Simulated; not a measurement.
# AlCe7O16, PBE +U: a self-consistent calculation at fixed positions

Program: an electronic-structure code (development build), plane waves with its own PAW datasets. The cell is a crystal's, with a point defect. It was generated, and needn't be a real material.

## Input

Lengths are in Å, energies in eV and positions fractional. Keys for the starting density, mixing and convergence are left out.

```yaml
crystal:
  lattice:
    - [0.0, 5.3568945, 5.3568945]
    - [5.3568945, 0.0, 5.3568945]
    - [5.3568945, 5.3568945, 0.0]
  atoms:
    - { symbol: Al, position: [0.0, 0.0, 0.0] }
    - { symbol: Ce, position: [0.0, 0.0, 0.5] }
    - { symbol: Ce, position: [0.0, 0.5, 0.0] }
    - { symbol: Ce, position: [0.0, 0.5, 0.5] }
    - { symbol: Ce, position: [0.5, 0.0, 0.0] }
    - { symbol: Ce, position: [0.5, 0.0, 0.5] }
    - { symbol: Ce, position: [0.5, 0.5, 0.0] }
    - { symbol: Ce, position: [0.5, 0.5, 0.5] }
    - { symbol: O, position: [0.129663209, 0.129663209, 0.129663209] }
    - { symbol: O, position: [0.129663209, 0.129663209, 0.611010373] }
    - { symbol: O, position: [0.129663209, 0.611010373, 0.129663209] }
    - { symbol: O, position: [0.125, 0.625, 0.625] }
    - { symbol: O, position: [0.611010373, 0.129663209, 0.129663209] }
    - { symbol: O, position: [0.625, 0.125, 0.625] }
    - { symbol: O, position: [0.625, 0.625, 0.125] }
    - { symbol: O, position: [0.625, 0.625, 0.625] }
    - { symbol: O, position: [0.375, 0.375, 0.375] }
    - { symbol: O, position: [0.375, 0.375, 0.875] }
    - { symbol: O, position: [0.375, 0.875, 0.375] }
    - { symbol: O, position: [0.388989627, 0.870336791, 0.870336791], spin: 1.0 }
    - { symbol: O, position: [0.875, 0.375, 0.375] }
    - { symbol: O, position: [0.870336791, 0.388989627, 0.870336791] }
    - { symbol: O, position: [0.870336791, 0.870336791, 0.388989627] }
    - { symbol: O, position: [0.870336791, 0.870336791, 0.870336791] }
kpoints:
  mp_grid: { grid: [3, 3, 3], shift: [0.0, 0.0, 0.0] }
magnetization:
  spin_polarized: true
scf:
  occupations: { method: fermi_dirac, width: 0.0366 }
hamiltonian:
  pseudopotentials: { kind: paw }
  xc: pbe
  hubbard:
    projectors: all-electron-ortho-atomic
    sites: [{ species: O, l: p, u_eff: 6.21 }]
basis:
  ecutwfc: 420
```

## Result

- Free energy: -55632.4348 eV per cell, -2318.0181 eV per atom (its zero depends on the PAW datasets)
- Energy extrapolated to zero smearing: -55632.4348 eV per cell
- Valence electrons: 183
- k-points at the start of the run: 14 (the crystal's symmetry wasn't imposed)
- Spin: collinear
- Total spin moment of the cell: about 1.0 μB

Electrons near each atom are the smooth valence density's integral over a sphere (radii in Å: Al 1.40, Ce 1.40, O 0.95). The spheres may overlap, only waves up to 11 Å⁻¹ are summed, and the values aren't ionic charges. The spin moments are the program's own, from other spheres that don't overlap.

| Atom | Electrons | Spin moment, μB |
|---|---|---|
| Al 1 | 1.34 | -0.03 |
| Ce 2 | 9.42 | -0.01 |
| Ce 3 | 9.42 | -0.01 |
| Ce 4 | 9.42 | -0.01 |
| Ce 5 | 9.43 | -0.01 |
| Ce 6 | 9.43 | -0.03 |
| Ce 7 | 9.43 | -0.01 |
| Ce 8 | 9.39 | -0.01 |
| O 9 | 5.76 | 0.07 |
| O 10 | 5.74 | 0.19 |
| O 11 | 5.76 | 0.07 |
| O 12 | 5.80 | 0.01 |
| O 13 | 5.76 | 0.03 |
| O 14 | 5.80 | 0.02 |
| O 15 | 5.80 | 0.04 |
| O 16 | 5.80 | 0.02 |
| O 17 | 5.80 | 0.01 |
| O 18 | 5.80 | 0.01 |
| O 19 | 5.80 | 0.01 |
| O 20 | 5.63 | 0.66 |
| O 21 | 5.80 | 0.02 |
| O 22 | 5.77 | 0.01 |
| O 23 | 5.76 | 0.01 |
| O 24 | 5.77 | 0.01 |

Long-wave Fourier components of the smooth valence density, as its integral over the cell times exp(-iG·r), in electrons:

| h k l | d, Å | Re | Im |
|---|---|---|---|
| 0 0 1 | 6.186 | -8.89 | -0.12 |
| 0 1 0 | 6.186 | -8.91 | -0.09 |
| 1 0 0 | 6.186 | -8.70 | 0.13 |
| 1 1 1 | 6.186 | -8.91 | 0.09 |
| 0 1 1 | 5.357 | -9.58 | -0.23 |
| 1 0 1 | 5.357 | -9.58 | 0.16 |
| 1 1 0 | 5.357 | -9.58 | 0.23 |
| 0 1 -1 | 3.788 | -5.58 | 0.00 |
| 1 0 -1 | 3.788 | -5.20 | -0.01 |
| 1 1 2 | 3.788 | -5.58 | 0.00 |
| 1 2 1 | 3.788 | -5.64 | 0.00 |
| 1 -1 0 | 3.788 | -5.31 | 0.00 |
| 2 1 1 | 3.788 | -5.31 | 0.00 |
| 1 1 -1 | 3.230 | -4.80 | 0.11 |

This state isn't known to be the ground state. An open f shell has many self-consistent states, and a run often ends in a higher one.
